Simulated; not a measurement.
# MgRh6As4, PBE: a self-consistent calculation at fixed positions

Program: an electronic-structure code (development build), plane waves with its own PAW datasets. The cell is a slab in vacuum. It was generated, and needn't be a real material.

## Input

Lengths are in Å, energies in eV and positions fractional. Keys for the starting density, mixing and convergence are left out.

```yaml
crystal:
  lattice:
    - [8.561693, 0.0, 0.0]
    - [3.221568, -6.616269, 0.0]
    - [0.0, 0.0, 12.867758]
  atoms:
    - { symbol: Mg, position: [0.188296, 0.904337, 0.198122] }
    - { symbol: Rh, position: [0.121956, 0.451816, 0.219322] }
    - { symbol: Rh, position: [0.575576, 0.916068, 0.075065] }
    - { symbol: Rh, position: [0.587648, 0.515253, 0.051217] }
    - { symbol: Rh, position: [0.791037, 0.110818, 0.16077] }
    - { symbol: Rh, position: [0.209186, 0.600066, 0.025877] }
    - { symbol: Rh, position: [0.220002, 0.207386, 0.021089] }
    - { symbol: As, position: [0.435075, 0.290898, 0.117377] }
    - { symbol: As, position: [0.60805, 0.730767, 0.239526] }
    - { symbol: As, position: [0.93441, 0.318315, 0.119372] }
    - { symbol: As, position: [0.926718, 0.763312, 0.11148] }
kpoints:
  mp_grid: { grid: [3, 3, 1], shift: [0.0, 0.0, 0.0] }
magnetization:
  spin_polarized: false
scf:
  occupations: { method: fermi_dirac }
  lower_state_search: "off"
hamiltonian:
  pseudopotentials: { kind: paw }
  xc: pbe
basis:
  ecutwfc: 420
```

## Result

- Free energy: -59757.4595 eV per cell, -5432.4963 eV per atom (its zero depends on the PAW datasets)
- Energy extrapolated to zero smearing: -59757.2087 eV per cell
- Valence electrons: 172
- k-points at the start of the run: 5
- Spin: not polarised

Electrons near each atom are the smooth valence density's integral over a sphere (radii in Å: Mg 1.40, Rh 1.40, As 1.40). The spheres may overlap, only waves up to 11 Å⁻¹ are summed, and the values aren't ionic charges.

| Atom | Electrons |
|---|---|
| Mg 1 | 8.61 |
| Rh 2 | 15.97 |
| Rh 3 | 16.02 |
| Rh 4 | 15.83 |
| Rh 5 | 16.12 |
| Rh 6 | 16.03 |
| Rh 7 | 15.98 |
| As 8 | 14.05 |
| As 9 | 13.67 |
| As 10 | 14.00 |
| As 11 | 14.07 |

Long-wave Fourier components of the smooth valence density, as its integral over the cell times exp(-iG·r), in electrons:

| h k l | d, Å | Re | Im |
|---|---|---|---|
| 0 0 1 | 12.868 | 112 | -101 |
| 1 0 0 | 7.698 | -0.03 | -4.30 |
| 1 1 0 | 6.662 | -19.4 | 9.27 |
| 0 1 0 | 6.616 | -15.5 | -4.41 |
| 1 0 1 | 6.606 | 4.11 | -12.8 |
| 1 0 -1 | 6.606 | -12.1 | -1.98 |
| 0 0 2 | 6.434 | 13.6 | -97.5 |
| 1 1 1 | 5.916 | -5.47 | 22.4 |
| 1 1 -1 | 5.916 | -13.5 | -0.40 |
| 0 1 1 | 5.884 | -10.3 | -4.62 |
| 0 1 -1 | 5.884 | -11.1 | -13.9 |
| 1 0 2 | 4.937 | -1.23 | -17.8 |
| 1 0 -2 | 4.937 | -25.1 | -11.1 |
| 1 1 2 | 4.628 | 13.6 | 10.2 |

This state isn't known to be the ground state.
